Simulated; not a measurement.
# La4Sb4Au4, PBE: a self-consistent calculation at fixed positions

Program: an electronic-structure code (development build), plane waves with its own PAW datasets. The cell is strained, with displaced atoms. It was generated, and needn't be a real material.

## Input

Lengths are in Å, energies in eV and positions fractional. Keys for the starting density, mixing and convergence are left out.

```yaml
crystal:
  lattice:
    - [2.335649, 4.11475, 0.05427]
    - [-2.364056, 4.131145, 0.013141]
    - [0.149248, 0.14123, 17.076486]
  atoms:
    - { symbol: La, position: [0.007658, 0.996687, 0.993799] }
    - { symbol: La, position: [0.986186, 0.003787, 0.493405] }
    - { symbol: Sb, position: [0.317667, 0.346157, 0.113263] }
    - { symbol: Sb, position: [0.678577, 0.682727, 0.610914] }
    - { symbol: Sb, position: [0.333304, 0.336394, 0.388769] }
    - { symbol: Sb, position: [0.676477, 0.659576, 0.888895] }
    - { symbol: Au, position: [0.355658, 0.295727, 0.665324] }
    - { symbol: Au, position: [0.668071, 0.654234, 0.152819] }
    - { symbol: Au, position: [0.338153, 0.320553, 0.841491] }
    - { symbol: Au, position: [0.651898, 0.667226, 0.334824] }
    - { symbol: La, position: [0.026921, 0.997066, 0.248443] }
    - { symbol: La, position: [0.031038, 0.998822, 0.752461] }
kpoints:
  mp_grid: { grid: [5, 5, 1], shift: [0.0, 0.0, 0.5] }
magnetization:
  spin_polarized: false
scf:
  occupations: { method: fermi_dirac }
  lower_state_search: "off"
hamiltonian:
  pseudopotentials: { kind: paw }
  xc: pbe
basis:
  ecutwfc: 420
```

## Result

- Free energy: -103547.0335 eV per cell, -8628.9195 eV per atom (its zero depends on the PAW datasets)
- Energy extrapolated to zero smearing: -103547.0051 eV per cell
- Valence electrons: 180
- k-points at the start of the run: 13
- Spin: not polarised

Electrons near each atom are the smooth valence density's integral over a sphere (radii in Å: La 1.40, Sb 1.40, Au 1.40). The spheres may overlap, only waves up to 11 Å⁻¹ are summed, and the values aren't ionic charges.

| Atom | Electrons |
|---|---|
| La 1 | 8.15 |
| La 2 | 8.15 |
| Sb 3 | 13.18 |
| Sb 4 | 13.17 |
| Sb 5 | 13.19 |
| Sb 6 | 13.21 |
| Au 7 | 17.90 |
| Au 8 | 17.90 |
| Au 9 | 17.90 |
| Au 10 | 17.89 |
| La 11 | 8.21 |
| La 12 | 8.22 |

Long-wave Fourier components of the smooth valence density, as its integral over the cell times exp(-iG·r), in electrons:

| h k l | d, Å | Re | Im |
|---|---|---|---|
| 0 0 1 | 17.073 | 2.03 | 0.18 |
| 0 0 2 | 8.536 | -21.5 | 1.10 |
| 0 0 3 | 5.691 | -0.28 | -1.52 |
| 0 0 4 | 4.268 | -54.0 | 0.90 |
| 1 1 0 | 4.122 | -28.7 | -2.86 |
| 0 1 0 | 4.095 | -24.1 | -1.49 |
| 1 0 0 | 4.070 | -28.0 | -1.05 |
| 1 1 1 | 4.022 | -17.8 | -6.21 |
| 1 1 -1 | 3.992 | 18.7 | 2.73 |
| 0 1 -1 | 3.989 | -22.7 | -4.72 |
| 1 0 1 | 3.980 | 16.7 | -1.63 |
| 0 1 1 | 3.976 | 15.5 | 5.54 |
| 1 0 -1 | 3.938 | -14.0 | -0.10 |
| 1 1 2 | 3.736 | 7.38 | 5.52 |

This state isn't known to be the ground state.
